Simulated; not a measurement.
# K2LuCu3O7, a composed functional: a self-consistent calculation at fixed positions

Program: an electronic-structure code (development build), plane waves with its own PAW datasets. The cell is a known structure type with other elements put in, at an estimated volume. It was generated, and needn't be a real material.

## Input

Lengths are in Å, energies in eV and positions fractional. Keys for the starting density, mixing and convergence are left out.

```yaml
crystal:
  lattice:
    - [3.834208, 0.0, 0.0]
    - [0.0, 3.901661, 0.0]
    - [0.0, 0.0, 11.700862]
  atoms:
    - { symbol: K, position: [0.5, 0.5, 0.1827] }
    - { symbol: K, position: [0.5, 0.5, 0.8173] }
    - { symbol: Lu, position: [0.5, 0.5, 0.5] }
    - { symbol: Cu, position: [0.0, 0.0, 0.0] }
    - { symbol: Cu, position: [0.0, 0.0, 0.3545] }
    - { symbol: Cu, position: [0.0, 0.0, 0.6455] }
    - { symbol: O, position: [0.0, 0.0, 0.1588] }
    - { symbol: O, position: [0.0, 0.0, 0.8412] }
    - { symbol: O, position: [0.5, 0.0, 0.3775] }
    - { symbol: O, position: [0.5, 0.0, 0.6225] }
    - { symbol: O, position: [0.0, 0.5, 0.377] }
    - { symbol: O, position: [0.0, 0.5, 0.623] }
    - { symbol: O, position: [0.0, 0.5, 0.0] }
kpoints:
  mp_grid: { grid: [5, 5, 2], shift: [0.5, 0.5, 0.5] }
magnetization:
  spin_polarized: false
scf:
  occupations: { method: fermi_dirac }
  lower_state_search: "off"
hamiltonian:
  pseudopotentials: { kind: paw }
  xc:
    exchange: { pbe: { weight: 1.0, kappa: 0.655, mu: 0.2596 } }
    correlation: pbe
basis:
  ecutwfc: 420
```

## Result

- Free energy: -41769.7647 eV per cell, -3213.0588 eV per atom (its zero depends on the PAW datasets)
- Energy extrapolated to zero smearing: -41769.5774 eV per cell
- Valence electrons: 142
- k-points at the start of the run: 9
- Spin: not polarised

Electrons near each atom are the smooth valence density's integral over a sphere (radii in Å: K 1.40, Lu 1.40, Cu 1.40, O 0.95). The spheres may overlap, only waves up to 11 Å⁻¹ are summed, and the values aren't ionic charges.

| Atom | Electrons |
|---|---|
| K 1 | 7.86 |
| K 2 | 7.86 |
| Lu 3 | 22.88 |
| Cu 4 | 19.20 |
| Cu 5 | 19.00 |
| Cu 6 | 19.00 |
| O 7 | 5.49 |
| O 8 | 5.49 |
| O 9 | 5.65 |
| O 10 | 5.65 |
| O 11 | 5.64 |
| O 12 | 5.64 |
| O 13 | 5.50 |

Long-wave Fourier components of the smooth valence density, as its integral over the cell times exp(-iG·r), in electrons:

| h k l | d, Å | Re | Im |
|---|---|---|---|
| 0 0 1 | 11.701 | -25.8 | 0.00 |
| 0 0 2 | 5.850 | 22.2 | 0.00 |
| 0 1 0 | 3.902 | 20.7 | 0.00 |
| 0 0 3 | 3.900 | 22.5 | 0.00 |
| 1 0 0 | 3.834 | 30.8 | 0.00 |
| 0 1 1 | 3.701 | 11.1 | 0.00 |
| 0 1 -1 | 3.701 | 11.1 | 0.00 |
| 1 0 1 | 3.644 | 21.0 | 0.00 |
| 1 0 -1 | 3.644 | 21.0 | 0.00 |
| 0 1 2 | 3.246 | -12.0 | 0.00 |
| 0 1 -2 | 3.246 | -12.0 | 0.00 |
| 1 0 2 | 3.207 | -2.71 | 0.00 |
| 1 0 -2 | 3.207 | -2.71 | 0.00 |
| 0 0 4 | 2.925 | -13.9 | 0.00 |

This state isn't known to be the ground state.
